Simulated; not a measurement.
# Be2Se4Cs4, PBE: a self-consistent calculation at fixed positions

Program: an electronic-structure code (development build), plane waves with its own PAW datasets. The cell is a known structure type with other elements put in, then strained and with its atoms displaced. It was generated, and needn't be a real material.

## Input

Lengths are in Å, energies in eV and positions fractional. Keys for the starting density, mixing and convergence are left out.

```yaml
crystal:
  lattice:
    - [0.082537, 0.074671, 6.479011]
    - [8.222803, -0.242314, 0.097658]
    - [3.850121, 6.724074, -3.110459]
  atoms:
    - { symbol: Be, position: [0.203191, 0.997191, 0.018665] }
    - { symbol: Be, position: [0.738384, 0.99722, 0.995361] }
    - { symbol: Se, position: [0.884421, 0.287129, 0.798336] }
    - { symbol: Se, position: [0.180827, 0.688259, 0.244103] }
    - { symbol: Se, position: [0.567728, 0.083004, 0.189542] }
    - { symbol: Se, position: [0.378362, 0.903195, 0.810956] }
    - { symbol: Cs, position: [0.134905, 0.184355, 0.287705] }
    - { symbol: Cs, position: [0.854361, 0.823979, 0.704346] }
    - { symbol: Cs, position: [0.351687, 0.53221, 0.679658] }
    - { symbol: Cs, position: [0.637113, 0.504729, 0.29847] }
kpoints:
  mp_grid: { grid: [3, 3, 3], shift: [0.0, 0.5, 0.5] }
magnetization:
  spin_polarized: false
scf:
  occupations: { method: fermi_dirac }
  lower_state_search: "off"
hamiltonian:
  pseudopotentials: { kind: paw }
  xc: pbe
basis:
  ecutwfc: 420
```

## Result

- Free energy: -44752.0081 eV per cell, -4475.2008 eV per atom (its zero depends on the PAW datasets)
- Energy extrapolated to zero smearing: -44752.0081 eV per cell
- Valence electrons: 104
- k-points at the start of the run: 14
- Spin: not polarised

Electrons near each atom are the smooth valence density's integral over a sphere (radii in Å: Be 1.31, Se 1.40, Cs 1.40). The spheres may overlap, only waves up to 11 Å⁻¹ are summed, and the values aren't ionic charges.

| Atom | Electrons |
|---|---|
| Be 1 | 1.34 |
| Be 2 | 1.18 |
| Se 3 | 14.93 |
| Se 4 | 15.00 |
| Se 5 | 14.95 |
| Se 6 | 14.94 |
| Cs 7 | 6.70 |
| Cs 8 | 6.70 |
| Cs 9 | 6.71 |
| Cs 10 | 6.71 |

Long-wave Fourier components of the smooth valence density, as its integral over the cell times exp(-iG·r), in electrons:

| h k l | d, Å | Re | Im |
|---|---|---|---|
| 0 1 0 | 7.247 | 11.2 | 1.95 |
| 0 0 1 | 6.872 | 10.4 | -1.28 |
| 0 1 1 | 6.863 | 14.1 | -1.92 |
| 1 0 0 | 5.914 | -6.37 | -7.58 |
| 1 0 -1 | 5.804 | 3.54 | -5.50 |
| 1 1 0 | 5.149 | 8.56 | -5.11 |
| 1 -1 -1 | 5.022 | -5.32 | -1.69 |
| 1 -1 0 | 4.169 | -34.6 | 5.03 |
| 1 1 -1 | 4.160 | -29.8 | -6.34 |
| 0 1 -1 | 4.110 | 8.92 | -5.53 |
| 0 2 1 | 4.104 | -41.8 | -1.47 |
| 1 1 1 | 4.083 | 24.2 | -2.30 |
| 1 -1 -2 | 3.949 | 28.1 | 1.79 |
| 0 1 2 | 3.899 | -0.37 | -3.90 |

This state isn't known to be the ground state.
